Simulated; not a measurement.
# BaLa2CoO5, PBE: a self-consistent calculation at fixed positions

Program: an electronic-structure code (development build), plane waves with its own PAW datasets. The cell is a known structure type with other elements put in, then strained and with its atoms displaced. It was generated, and needn't be a real material.

## Input

Lengths are in Å, energies in eV and positions fractional. Keys for the starting density, mixing and convergence are left out.

```yaml
crystal:
  lattice:
    - [-0.00851, 6.039305, 0.004096]
    - [3.903493, -0.005507, 0.014127]
    - [1.925887, 3.012845, -5.962159]
  atoms:
    - { symbol: Ba, position: [0.96828, 0.97345, 0.990713] }
    - { symbol: La, position: [0.719805, 0.142345, 0.590556] }
    - { symbol: La, position: [0.288709, 0.828682, 0.380601] }
    - { symbol: Co, position: [0.515046, 0.513638, 0.996266] }
    - { symbol: O, position: [0.496763, 0.021905, 0.98664] }
    - { symbol: O, position: [0.112554, 0.303676, 0.299677] }
    - { symbol: O, position: [0.622646, 0.382662, 0.28835] }
    - { symbol: O, position: [0.896459, 0.627717, 0.677414] }
    - { symbol: O, position: [0.441834, 0.630102, 0.660752] }
kpoints:
  mp_grid: { grid: [4, 5, 3], shift: [0.0, 0.5, 0.0] }
magnetization:
  spin_polarized: false
scf:
  occupations: { method: fermi_dirac }
  lower_state_search: "off"
hamiltonian:
  pseudopotentials: { kind: paw }
  xc: pbe
basis:
  ecutwfc: 420
```

## Result

- Free energy: -26422.0765 eV per cell, -2935.7863 eV per atom (its zero depends on the PAW datasets)
- Energy extrapolated to zero smearing: -26421.9675 eV per cell
- Valence electrons: 79
- k-points at the start of the run: 31
- Spin: not polarised

Electrons near each atom are the smooth valence density's integral over a sphere (radii in Å: Ba 1.40, La 1.40, Co 1.39, O 0.95). The spheres may overlap, only waves up to 11 Å⁻¹ are summed, and the values aren't ionic charges.

| Atom | Electrons |
|---|---|
| Ba 1 | 7.35 |
| La 2 | 8.45 |
| La 3 | 8.45 |
| Co 4 | 16.65 |
| O 5 | 5.73 |
| O 6 | 5.68 |
| O 7 | 5.58 |
| O 8 | 5.66 |
| O 9 | 5.59 |

Long-wave Fourier components of the smooth valence density, as its integral over the cell times exp(-iG·r), in electrons:

| h k l | d, Å | Re | Im |
|---|---|---|---|
| 0 0 1 | 5.971 | 6.80 | -0.91 |
| 1 0 0 | 5.392 | -18.1 | 4.45 |
| 1 0 1 | 5.386 | -21.3 | 0.96 |
| 0 1 0 | 3.718 | -10.4 | 0.99 |
| 0 1 1 | 3.702 | -12.8 | -0.38 |
| 1 0 -1 | 3.326 | -5.16 | 1.86 |
| 1 0 2 | 3.322 | -4.68 | 2.46 |
| 1 -1 0 | 3.283 | 6.79 | -0.29 |
| 1 1 1 | 3.274 | 0.98 | -1.45 |
| 2 0 1 | 3.020 | 10.1 | 2.39 |
| 0 0 2 | 2.986 | 9.84 | -0.85 |
| 1 -1 1 | 2.883 | 14.1 | -2.05 |
| 1 1 0 | 2.879 | 16.2 | -3.88 |
| 1 -1 -1 | 2.870 | 16.9 | -1.94 |

This state isn't known to be the ground state.
